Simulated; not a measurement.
# I8, r2SCAN: a self-consistent calculation at fixed positions

Program: an electronic-structure code (development build), plane waves with its own PAW datasets. The cell is a known structure type with other elements put in, at an estimated volume, with no exact symmetry. It was generated, and needn't be a real material.

## Input

Lengths are in Å, energies in eV and positions fractional. Keys for the starting density, mixing and convergence are left out.

```yaml
crystal:
  lattice:
    - [6.22391005, -0.07928407, 0.00033972]
    - [-2.90567548, 7.52498499, 4.54883235]
    - [1.00057006, -3.82976565, 4.54287333]
  atoms:
    - { symbol: I, position: [0.017503, 0.17586, 0.865138] }
    - { symbol: I, position: [0.982162, 0.824791, 0.21021] }
    - { symbol: I, position: [0.300256, 0.174872, 0.177606] }
    - { symbol: I, position: [0.765915, 0.883694, 0.83292] }
    - { symbol: I, position: [0.275187, 0.44243, 0.724846] }
    - { symbol: I, position: [0.710843, 0.543139, 0.240641] }
    - { symbol: I, position: [0.223657, 0.818056, 0.469407] }
    - { symbol: I, position: [0.737293, 0.176889, 0.510936] }
kpoints:
  mp_grid: { grid: [3, 2, 3], shift: [0.5, 0.5, 0.0] }
magnetization:
  spin_polarized: false
scf:
  occupations: { method: gaussian, width: 0.0545 }
  lower_state_search: "off"
hamiltonian:
  pseudopotentials: { kind: paw }
  xc: r2scan
basis:
  ecutwfc: 500
```

## Result

- Free energy: -60220.0349 eV per cell, -7527.5044 eV per atom (its zero depends on the PAW datasets)
- Energy extrapolated to zero smearing: -60220.0349 eV per cell
- Valence electrons: 136
- k-points at the start of the run: 9
- Spin: not polarised

Electrons near each atom are the smooth valence density's integral over a sphere (radii in Å: I 1.40). The spheres may overlap, only waves up to 11 Å⁻¹ are summed, and the values aren't ionic charges.

| Atom | Electrons |
|---|---|
| I 1 | 15.08 |
| I 2 | 15.23 |
| I 3 | 15.06 |
| I 4 | 15.18 |
| I 5 | 15.12 |
| I 6 | 15.07 |
| I 7 | 15.28 |
| I 8 | 15.06 |

Long-wave Fourier components of the smooth valence density, as its integral over the cell times exp(-iG·r), in electrons:

| h k l | d, Å | Re | Im |
|---|---|---|---|
| 0 1 0 | 8.659 | 16.6 | -4.80 |
| 0 0 1 | 5.864 | -3.56 | -5.38 |
| 1 0 0 | 5.847 | 20.8 | 0.64 |
| 1 -1 0 | 5.704 | 25.2 | -3.04 |
| 0 1 -1 | 5.240 | -10.9 | -6.47 |
| 1 -1 1 | 4.617 | -21.6 | 4.49 |
| 0 1 1 | 4.545 | 15.9 | -2.90 |
| 1 0 1 | 4.410 | 11.4 | 5.32 |
| 0 2 0 | 4.329 | -16.6 | 3.79 |
| 1 1 0 | 4.286 | 9.04 | 11.5 |
| 1 -2 0 | 4.120 | -26.6 | 2.83 |
| 1 0 -1 | 3.915 | 6.88 | 0.19 |
| 1 -2 1 | 3.805 | 28.9 | 11.5 |
| 0 2 -1 | 3.768 | 19.6 | -11.8 |

This state isn't known to be the ground state.
